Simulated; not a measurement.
# Cd4Pt6Br4, PBEsol: a self-consistent calculation at fixed positions

Program: an electronic-structure code (development build), plane waves with its own PAW datasets. The cell is a known structure type with other elements put in, at an estimated volume. It was generated, and needn't be a real material.

## Input

Lengths are in Å, energies in eV and positions fractional. Keys for the starting density, mixing and convergence are left out.

```yaml
crystal:
  lattice:
    - [6.652143, 0.0, 0.0]
    - [0.0, 6.969356, 0.0]
    - [-2.992905, 0.0, 6.136371]
  atoms:
    - { symbol: Cd, position: [0.33, 0.1243, 0.0676] }
    - { symbol: Cd, position: [0.67, 0.6243, 0.4324] }
    - { symbol: Cd, position: [0.67, 0.8757, 0.9324] }
    - { symbol: Cd, position: [0.33, 0.3757, 0.5676] }
    - { symbol: Pt, position: [0.3984, 0.3856, 0.2673] }
    - { symbol: Pt, position: [0.6016, 0.8856, 0.2327] }
    - { symbol: Pt, position: [0.6016, 0.6144, 0.7327] }
    - { symbol: Pt, position: [0.3984, 0.1144, 0.7673] }
    - { symbol: Br, position: [0.1809, 0.8502, 0.4224] }
    - { symbol: Br, position: [0.8191, 0.3502, 0.0776] }
    - { symbol: Br, position: [0.8191, 0.1498, 0.5776] }
    - { symbol: Br, position: [0.1809, 0.6498, 0.9224] }
    - { symbol: Pt, position: [0.0, 0.0, 0.0] }
    - { symbol: Pt, position: [0.0, 0.5, 0.5] }
kpoints:
  mp_grid: { grid: [3, 3, 3], shift: [0.0, 0.0, 0.0] }
magnetization:
  spin_polarized: false
scf:
  occupations: { method: tetrahedron }
  lower_state_search: "off"
hamiltonian:
  pseudopotentials: { kind: paw }
  xc: pbesol
basis:
  ecutwfc: 420
```

## Result

- Free energy: -117962.6741 eV per cell, -8425.9053 eV per atom (its zero depends on the PAW datasets)
- Valence electrons: 216
- k-points at the start of the run: 10
- Spin: not polarised

Electrons near each atom are the smooth valence density's integral over a sphere (radii in Å: Cd 1.40, Pt 1.40, Br 1.40). The spheres may overlap, only waves up to 11 Å⁻¹ are summed, and the values aren't ionic charges.

| Atom | Electrons |
|---|---|
| Cd 1 | 20.03 |
| Cd 2 | 20.03 |
| Cd 3 | 20.03 |
| Cd 4 | 20.03 |
| Pt 5 | 17.46 |
| Pt 6 | 17.46 |
| Pt 7 | 17.46 |
| Pt 8 | 17.46 |
| Br 9 | 5.92 |
| Br 10 | 5.92 |
| Br 11 | 5.92 |
| Br 12 | 5.92 |
| Pt 13 | 17.32 |
| Pt 14 | 17.32 |

Long-wave Fourier components of the smooth valence density, as its integral over the cell times exp(-iG·r), in electrons:

| h k l | d, Å | Re | Im |
|---|---|---|---|
| 1 0 0 | 5.979 | -44.1 | 0.00 |
| 0 1 1 | 4.606 | 66.5 | 0.00 |
| 0 1 -1 | 4.606 | 66.5 | 0.00 |
| 1 1 0 | 4.538 | -49.4 | 0.00 |
| 1 -1 0 | 4.538 | 49.4 | 0.00 |
| 1 1 -1 | 4.418 | -3.85 | 0.00 |
| 1 -1 -1 | 4.418 | -3.85 | 0.00 |
| 0 2 0 | 3.485 | 27.2 | 0.00 |
| 1 0 -2 | 3.402 | 68.4 | 0.00 |
| 1 1 1 | 3.178 | 2.71 | 0.00 |
| 1 -1 1 | 3.178 | 2.71 | 0.00 |
| 0 0 2 | 3.068 | 21.3 | 0.00 |
| 1 1 -2 | 3.057 | -5.85 | 0.00 |
| 1 -1 -2 | 3.057 | 5.85 | 0.00 |

This state isn't known to be the ground state.
